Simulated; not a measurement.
# O3BaCr, r2SCAN: a self-consistent calculation at fixed positions

Program: an electronic-structure code (development build), plane waves with its own PAW datasets. The cell is a known structure type with other elements put in, at an estimated volume. It was generated, and needn't be a real material.

## Input

Lengths are in Å, energies in eV and positions fractional. Keys for the starting density, mixing and convergence are left out.

```yaml
crystal:
  lattice:
    - [4.12771364, 0.0, 0.0]
    - [0.0, 4.12771364, 0.0]
    - [0.0, 0.0, 4.12771364]
  atoms:
    - { symbol: O, position: [0.0, 0.5, 0.5] }
    - { symbol: O, position: [0.5, 0.0, 0.5] }
    - { symbol: O, position: [0.5, 0.5, 0.0] }
    - { symbol: Ba, position: [0.0, 0.0, 0.0] }
    - { symbol: Cr, position: [0.5, 0.5, 0.5] }
kpoints:
  mp_grid: { grid: [4, 4, 4], shift: [0.0, 0.0, 0.0] }
magnetization:
  spin_polarized: false
scf:
  occupations: { method: methfessel_paxton, width: 0.0477 }
  lower_state_search: "off"
hamiltonian:
  pseudopotentials: { kind: paw }
  xc: r2scan
basis:
  ecutwfc: 500
```

## Result

- Free energy: -11056.1683 eV per cell, -2211.2337 eV per atom (its zero depends on the PAW datasets)
- Energy extrapolated to zero smearing: -11056.1678 eV per cell
- Valence electrons: 42
- k-points at the start of the run: 10
- Spin: not polarised

Electrons near each atom are the smooth valence density's integral over a sphere (radii in Å: O 0.95, Ba 1.40, Cr 1.40). The spheres may overlap, only waves up to 11 Å⁻¹ are summed, and the values aren't ionic charges.

| Atom | Electrons |
|---|---|
| O 1 | 5.61 |
| O 2 | 5.61 |
| O 3 | 5.61 |
| Ba 4 | 7.35 |
| Cr 5 | 13.45 |

Long-wave Fourier components of the smooth valence density, as the integral over the cell of the density times exp(-iG·r), in electrons:

| h k l | d, Å | Re | Im |
|---|---|---|---|
| 0 0 1 | 4.128 | -10.6 | 0.00 |
| 0 1 0 | 4.128 | -10.6 | 0.00 |
| 1 0 0 | 4.128 | -10.6 | 0.00 |
| 0 1 1 | 2.919 | 7.80 | 0.00 |
| 0 1 -1 | 2.919 | 7.80 | 0.00 |
| 1 0 1 | 2.919 | 7.80 | 0.00 |
| 1 0 -1 | 2.919 | 7.80 | 0.00 |
| 1 1 0 | 2.919 | 7.80 | 0.00 |
| 1 -1 0 | 2.919 | 7.80 | 0.00 |
| 1 1 1 | 2.383 | 5.41 | 0.00 |
| 1 1 -1 | 2.383 | 5.41 | 0.00 |
| 1 -1 1 | 2.383 | 5.41 | 0.00 |
| 1 -1 -1 | 2.383 | 5.41 | 0.00 |
| 0 0 2 | 2.064 | 17.2 | 0.00 |

This state isn't known to be the ground state. Spin polarisation was switched off, and a magnetic state may lie much lower.
